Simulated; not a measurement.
# Ag2CdMgY2Na2S4, r2SCAN: a self-consistent calculation at fixed positions

Program: an electronic-structure code (development build), plane waves with its own PAW datasets. The cell is a stack of two films. It was generated, and needn't be a real material.

## Input

Lengths are in Å, energies in eV and positions fractional. Keys for the starting density, mixing and convergence are left out.

```yaml
crystal:
  lattice:
    - [4.313824, -0.034063, -0.043395]
    - [-2.127412, -3.769138, -0.020486]
    - [-0.162104, 0.181956, 16.038446]
  atoms:
    - { symbol: Ag, position: [0.195013, 0.791313, 0.029499] }
    - { symbol: Ag, position: [0.501617, 0.388847, 0.159332] }
    - { symbol: Cd, position: [0.148948, 0.684116, 0.250677] }
    - { symbol: Mg, position: [0.818403, 0.041947, 0.095022] }
    - { symbol: "Y", position: [0.816596, 0.128089, 0.403519] }
    - { symbol: "Y", position: [0.153415, 0.804823, 0.735007] }
    - { symbol: Na, position: [0.450624, 0.416244, 0.577233] }
    - { symbol: Na, position: [0.701814, 0.095089, 0.907094] }
    - { symbol: S, position: [0.194474, 0.82011, 0.499006] }
    - { symbol: S, position: [0.40775, 0.333144, 0.830274] }
    - { symbol: S, position: [0.379872, 0.350908, 0.335284] }
    - { symbol: S, position: [0.843114, 0.091276, 0.674882] }
kpoints:
  mp_grid: { grid: [5, 5, 2], shift: [0.0, 0.0, 0.0] }
magnetization:
  spin_polarized: false
scf:
  occupations: { method: gaussian, width: 0.1019 }
  lower_state_search: "off"
hamiltonian:
  pseudopotentials: { kind: paw }
  xc: r2scan
basis:
  ecutwfc: 500
```

## Result

- Free energy: -39733.2502 eV per cell, -3311.1042 eV per atom (its zero depends on the PAW datasets)
- Energy extrapolated to zero smearing: -39733.2382 eV per cell
- Valence electrons: 132
- k-points at the start of the run: 26
- Spin: not polarised

Electrons near each atom are the smooth valence density's integral over a sphere (radii in Å: Ag 1.40, Cd 1.40, Mg 1.40, Y 1.40, Na 1.40, S 1.32). The spheres may overlap, only waves up to 11 Å⁻¹ are summed, and the values aren't ionic charges.

| Atom | Electrons |
|---|---|
| Ag 1 | 18.08 |
| Ag 2 | 18.13 |
| Cd 3 | 18.78 |
| Mg 4 | 9.07 |
| Y 5 | 8.85 |
| Y 6 | 8.92 |
| Na 7 | 8.35 |
| Na 8 | 8.46 |
| S 9 | 5.36 |
| S 10 | 5.44 |
| S 11 | 5.55 |
| S 12 | 5.51 |

Long-wave Fourier components of the smooth valence density, as its integral over the cell times exp(-iG·r), in electrons:

| h k l | d, Å | Re | Im |
|---|---|---|---|
| 0 0 1 | 16.033 | 17.7 | -25.6 |
| 0 0 2 | 8.017 | -7.23 | -18.2 |
| 0 0 3 | 5.344 | -2.26 | -3.63 |
| 0 0 4 | 4.008 | 3.63 | -1.88 |
| 0 1 0 | 3.785 | 1.13 | 5.55 |
| 1 0 0 | 3.772 | -2.46 | -18.5 |
| 1 -1 0 | 3.723 | -14.9 | -11.0 |
| 0 1 -1 | 3.702 | 2.73 | -5.99 |
| 1 0 -1 | 3.696 | 7.01 | -1.17 |
| 0 1 1 | 3.666 | 12.7 | 21.0 |
| 1 0 1 | 3.649 | -8.79 | -2.11 |
| 1 -1 -1 | 3.631 | -6.84 | -10.5 |
| 1 -1 1 | 3.621 | -14.9 | -0.72 |
| 0 1 -2 | 3.453 | 12.0 | -11.6 |

This state isn't known to be the ground state.
